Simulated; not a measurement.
# SnB2O6Mg, r2SCAN: a self-consistent calculation at fixed positions

Program: an electronic-structure code (development build), plane waves with its own PAW datasets. The cell is strained, with displaced atoms. It was generated, and needn't be a real material.

## Input

Lengths are in Å, energies in eV and positions fractional. Keys for the starting density, mixing and convergence are left out.

```yaml
crystal:
  lattice:
    - [2.219572, 4.04249, -0.012387]
    - [-2.281844, 4.078443, -0.093191]
    - [-2.175653, 1.307014, 4.892532]
  atoms:
    - { symbol: Sn, position: [0.498849, 0.987514, 0.499348] }
    - { symbol: B, position: [0.286735, 0.453016, 0.814875] }
    - { symbol: B, position: [0.750134, 0.500436, 0.20157] }
    - { symbol: O, position: [0.525951, 0.238585, 0.750045] }
    - { symbol: O, position: [0.249916, 0.777745, 0.718769] }
    - { symbol: O, position: [0.977341, 0.51482, 0.737979] }
    - { symbol: O, position: [0.464761, 0.76894, 0.267846] }
    - { symbol: O, position: [0.802481, 0.187442, 0.267478] }
    - { symbol: O, position: [0.014666, 0.51367, 0.277011] }
    - { symbol: Mg, position: [0.007452, 0.999985, 0.997792] }
kpoints:
  mp_grid: { grid: [5, 5, 4], shift: [0.5, 0.0, 0.0] }
magnetization:
  spin_polarized: false
scf:
  occupations: { method: fermi_dirac }
  lower_state_search: "off"
hamiltonian:
  pseudopotentials: { kind: paw }
  xc: r2scan
basis:
  ecutwfc: 500
```

## Result

- Free energy: -11693.7995 eV per cell, -1169.3799 eV per atom (its zero depends on the PAW datasets)
- Energy extrapolated to zero smearing: -11693.7995 eV per cell
- Valence electrons: 66
- k-points at the start of the run: 51
- Spin: not polarised

Electrons near each atom are the smooth valence density's integral over a sphere (radii in Å: Sn 1.40, B 1.15, O 0.95, Mg 1.40). The spheres may overlap, only waves up to 11 Å⁻¹ are summed, and the values aren't ionic charges.

| Atom | Electrons |
|---|---|
| Sn 1 | 12.58 |
| B 2 | 6.72 |
| B 3 | 5.99 |
| O 4 | 6.13 |
| O 5 | 6.05 |
| O 6 | 6.00 |
| O 7 | 5.97 |
| O 8 | 6.07 |
| O 9 | 5.98 |
| Mg 10 | 9.57 |

Long-wave Fourier components of the smooth valence density, as the integral over the cell of the density times exp(-iG·r), in electrons:

| h k l | d, Å | Re | Im |
|---|---|---|---|
| 0 0 1 | 4.947 | -4.69 | 0.06 |
| 1 1 0 | 3.941 | -0.81 | -1.11 |
| 1 0 0 | 3.798 | -0.21 | -0.72 |
| 0 1 1 | 3.786 | -0.93 | -3.27 |
| 0 1 0 | 3.558 | 7.59 | 1.45 |
| 1 1 1 | 3.523 | 5.83 | 0.86 |
| 1 0 -1 | 3.434 | 6.41 | 2.01 |
| 1 1 -1 | 2.774 | 22.6 | 1.12 |
| 1 0 1 | 2.716 | 20.8 | -1.34 |
| 0 1 2 | 2.651 | 22.0 | -0.32 |
| 0 0 2 | 2.474 | -11.1 | 1.34 |
| 0 1 -1 | 2.426 | -0.57 | -0.55 |
| 1 1 2 | 2.367 | -1.36 | -2.08 |
| 1 0 -2 | 2.344 | -0.14 | -0.51 |

This state isn't known to be the ground state.
